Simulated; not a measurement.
# Pt4Eu2, PBE: a self-consistent calculation at fixed positions

Program: an electronic-structure code (development build), plane waves with its own PAW datasets. The cell matches entry 1524316 of the Crystallography Open Database, at 0.955 times its volume per atom.

## Input

Lengths are in Å, energies in eV and positions fractional. Keys for the starting density, mixing and convergence are left out.

```yaml
crystal:
  lattice:
    - [0.0, 3.806137, 3.806137]
    - [3.806137, 0.0, 3.806137]
    - [3.806137, 3.806137, 0.0]
  atoms:
    - { symbol: Pt, position: [0.625, 0.625, 0.625] }
    - { symbol: Pt, position: [0.125, 0.625, 0.625] }
    - { symbol: Pt, position: [0.625, 0.625, 0.125] }
    - { symbol: Pt, position: [0.625, 0.125, 0.625] }
    - { symbol: Eu, position: [0.0, 0.0, 0.0] }
    - { symbol: Eu, position: [0.25, 0.25, 0.25] }
kpoints:
  mp_grid: { grid: [4, 4, 4], shift: [0.0, 0.0, 0.0] }
magnetization:
  spin_polarized: false
scf:
  occupations: { method: fermi_dirac }
  lower_state_search: "off"
hamiltonian:
  pseudopotentials: { kind: paw }
  xc: pbe
basis:
  ecutwfc: 420
```

## Result

- Free energy: -67618.1889 eV per cell, -11269.6981 eV per atom (its zero depends on the PAW datasets)
- Energy extrapolated to zero smearing: -67617.3710 eV per cell
- Valence electrons: 106
- k-points at the start of the run: 8
- Spin: not polarised

Electrons near each atom are the smooth valence density's integral over a sphere (radii in Å: Pt 1.40, Eu 1.40). The spheres may overlap, only waves up to 11 Å⁻¹ are summed, and the values aren't ionic charges.

| Atom | Electrons |
|---|---|
| Pt 1 | 17.16 |
| Pt 2 | 17.16 |
| Pt 3 | 17.16 |
| Pt 4 | 17.16 |
| Eu 5 | 14.86 |
| Eu 6 | 14.86 |

Long-wave Fourier components of the smooth valence density, as its integral over the cell times exp(-iG·r), in electrons:

| h k l | d, Å | Re | Im |
|---|---|---|---|
| 0 0 1 | 4.395 | -7.31 | 7.31 |
| 0 1 0 | 4.395 | -7.31 | 7.31 |
| 1 0 0 | 4.395 | -7.31 | 7.31 |
| 1 1 1 | 4.395 | -7.31 | -7.31 |
| 0 1 -1 | 2.691 | 17.2 | 0.00 |
| 1 0 -1 | 2.691 | 17.2 | 0.00 |
| 1 1 2 | 2.691 | 17.2 | 0.00 |
| 1 2 1 | 2.691 | 17.2 | 0.00 |
| 1 -1 0 | 2.691 | 17.2 | 0.00 |
| 2 1 1 | 2.691 | 17.2 | 0.00 |
| 0 1 2 | 2.295 | 18.4 | 18.4 |
| 0 2 1 | 2.295 | 18.4 | 18.4 |
| 1 0 2 | 2.295 | 18.4 | 18.4 |
| 1 1 -1 | 2.295 | 18.4 | -18.4 |

This state isn't known to be the ground state.
